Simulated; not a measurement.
# B3LiScCa3N6, a composed functional: a self-consistent calculation at fixed positions

Program: an electronic-structure code (development build), plane waves with its own PAW datasets. The cell is a crystal's, with a point defect. It was generated, and needn't be a real material.

## Input

Lengths are in Å, energies in eV and positions fractional. Keys for the starting density, mixing and convergence are left out.

```yaml
crystal:
  lattice:
    - [-3.740462, 3.479361, 3.612857]
    - [3.538496, -3.4846, 3.416129]
    - [3.748667, 3.492805, -3.618096]
  atoms:
    - { symbol: B, position: [0.006889, 0.50224, 0.508773] }
    - { symbol: B, position: [0.509452, 0.99284, 0.490616] }
    - { symbol: B, position: [0.492622, 0.497744, 0.000886] }
    - { symbol: Li, position: [0.98848, 0.00379, 0.993764] }
    - { symbol: Sc, position: [0.484251, 0.490706, 0.495756] }
    - { symbol: Ca, position: [0.49067, 0.981604, 0.998632] }
    - { symbol: Ca, position: [0.994314, 0.996218, 0.500169] }
    - { symbol: Ca, position: [0.997171, 0.490691, 0.995629] }
    - { symbol: "N", position: [0.990279, 0.302095, 0.303236] }
    - { symbol: "N", position: [0.314338, 0.995726, 0.315608] }
    - { symbol: "N", position: [0.997073, 0.685392, 0.687669] }
    - { symbol: "N", position: [0.677487, 0.979172, 0.672314] }
    - { symbol: "N", position: [0.315879, 0.317708, 0.00393] }
    - { symbol: "N", position: [0.693205, 0.696597, 0.998455] }
kpoints:
  mp_grid: { grid: [4, 4, 4], shift: [0.5, 0.0, 0.0] }
magnetization:
  spin_polarized: false
scf:
  occupations: { method: methfessel_paxton, width: 0.0542 }
  lower_state_search: "off"
hamiltonian:
  pseudopotentials: { kind: paw }
  xc: { exchange: rpbe, correlation: vwn5 }
basis:
  ecutwfc: 420
```

## Result

- Free energy: -10749.5965 eV per cell, -767.8283 eV per atom (its zero depends on the PAW datasets)
- Energy extrapolated to zero smearing: -10749.5955 eV per cell
- Valence electrons: 83
- k-points at the start of the run: 32
- Spin: not polarised

Electrons near each atom are the smooth valence density's integral over a sphere (radii in Å: B 1.15, Li 1.40, Sc 1.40, Ca 1.40, N 1.02). The spheres may overlap, only waves up to 11 Å⁻¹ are summed, and the values aren't ionic charges.

| Atom | Electrons |
|---|---|
| B 1 | 4.15 |
| B 2 | 4.89 |
| B 3 | 4.53 |
| Li 4 | 3.17 |
| Sc 5 | 9.41 |
| Ca 6 | 8.54 |
| Ca 7 | 8.52 |
| Ca 8 | 8.53 |
| N 9 | 5.07 |
| N 10 | 5.20 |
| N 11 | 5.13 |
| N 12 | 5.26 |
| N 13 | 5.25 |
| N 14 | 5.07 |

Long-wave Fourier components of the smooth valence density, as its integral over the cell times exp(-iG·r), in electrons:

| h k l | d, Å | Re | Im |
|---|---|---|---|
| 1 0 -1 | 5.202 | 3.64 | -0.51 |
| 0 0 1 | 5.040 | 1.36 | -0.19 |
| 1 -1 0 | 5.029 | 3.52 | 2.12 |
| 0 1 -1 | 4.951 | 3.46 | 0.70 |
| 1 0 0 | 4.944 | 1.34 | -0.41 |
| 0 1 0 | 4.916 | 1.82 | 0.93 |
| 1 -1 -1 | 3.639 | -9.50 | 0.24 |
| 1 1 -1 | 3.510 | -9.20 | -1.38 |
| 1 -1 1 | 3.486 | -8.91 | 0.35 |
| 1 0 -2 | 2.992 | -11.1 | -0.04 |
| 2 -1 -1 | 2.986 | -9.11 | 1.19 |
| 1 1 -2 | 2.936 | -9.56 | 0.29 |
| 2 0 -1 | 2.931 | -10.8 | -0.15 |
| 0 1 -2 | 2.899 | -9.50 | 0.29 |

This state isn't known to be the ground state.
